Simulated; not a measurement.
# Hg2Cl7PdRb2Se, a composed functional: a self-consistent calculation at fixed positions

Program: an electronic-structure code (development build), plane waves with its own PAW datasets. The cell is a crystal's, with a point defect. It was generated, and needn't be a real material.

## Input

Lengths are in Å, energies in eV and positions fractional. Keys for the starting density, mixing and convergence are left out.

```yaml
crystal:
  lattice:
    - [5.591115, 3.379039, 0.032933]
    - [5.630628, -3.445378, -0.01992]
    - [3.280111, -0.0911, -9.055432]
  atoms:
    - { symbol: Hg, position: [0.117199, 0.16062, 0.589673] }
    - { symbol: Hg, position: [0.843828, 0.875803, 0.390496] }
    - { symbol: Cl, position: [0.92201, 0.910754, 0.682941] }
    - { symbol: Cl, position: [0.093727, 0.081409, 0.3067] }
    - { symbol: Cl, position: [0.903414, 0.380039, 0.870653] }
    - { symbol: Cl, position: [0.609816, 0.109873, 0.154053] }
    - { symbol: Cl, position: [0.094139, 0.624482, 0.13708] }
    - { symbol: Cl, position: [0.368563, 0.911173, 0.867893] }
    - { symbol: Pd, position: [0.992771, 0.003561, 0.005543] }
    - { symbol: Rb, position: [0.392299, 0.364535, 0.8222] }
    - { symbol: Rb, position: [0.629874, 0.632954, 0.162429] }
    - { symbol: Cl, position: [0.353588, 0.347239, 0.491495] }
    - { symbol: Se, position: [0.652821, 0.641271, 0.500599] }
kpoints:
  mp_grid: { grid: [3, 3, 2], shift: [0.5, 0.5, 0.0] }
magnetization:
  spin_polarized: false
scf:
  occupations: { method: fermi_dirac }
  lower_state_search: "off"
hamiltonian:
  pseudopotentials: { kind: paw }
  xc: { exchange: { b88: 0.43, rpbe: 0.57 }, correlation: lda }
basis:
  ecutwfc: 420
```

## Result

- Free energy: -54779.3812 eV per cell, -4213.7986 eV per atom (its zero depends on the PAW datasets)
- Energy extrapolated to zero smearing: -54779.2614 eV per cell
- Valence electrons: 141
- k-points at the start of the run: 10
- Spin: not polarised

Electrons near each atom are the smooth valence density's integral over a sphere (radii in Å: Hg 1.40, Cl 1.28, Pd 1.40, Rb 1.40, Se 1.40). The spheres may overlap, only waves up to 11 Å⁻¹ are summed, and the values aren't ionic charges.

| Atom | Electrons |
|---|---|
| Hg 1 | 18.63 |
| Hg 2 | 18.72 |
| Cl 3 | 6.26 |
| Cl 4 | 6.26 |
| Cl 5 | 6.29 |
| Cl 6 | 6.27 |
| Cl 7 | 6.29 |
| Cl 8 | 6.28 |
| Pd 9 | 17.32 |
| Rb 10 | 7.49 |
| Rb 11 | 7.50 |
| Cl 12 | 6.32 |
| Se 13 | 15.08 |

Long-wave Fourier components of the smooth valence density, as its integral over the cell times exp(-iG·r), in electrons:

| h k l | d, Å | Re | Im |
|---|---|---|---|
| 0 0 1 | 9.058 | -15.5 | -3.36 |
| 0 1 0 | 5.745 | 26.7 | 3.17 |
| 1 0 0 | 5.716 | 27.4 | 10.2 |
| 1 1 1 | 5.432 | 36.7 | 9.02 |
| 0 1 1 | 5.355 | 21.8 | -7.23 |
| 1 1 0 | 5.278 | 4.38 | -7.82 |
| 1 0 1 | 5.255 | 20.3 | -7.13 |
| 0 0 2 | 4.529 | 25.6 | -0.04 |
| 1 0 -1 | 4.500 | -15.4 | -7.42 |
| 0 1 -1 | 4.468 | -14.6 | -0.30 |
| 1 1 2 | 4.216 | -8.89 | -14.7 |
| 1 1 -1 | 4.007 | 4.63 | 6.83 |
| 0 1 2 | 3.958 | -4.02 | 6.24 |
| 1 0 2 | 3.887 | -0.67 | 2.28 |

This state isn't known to be the ground state.
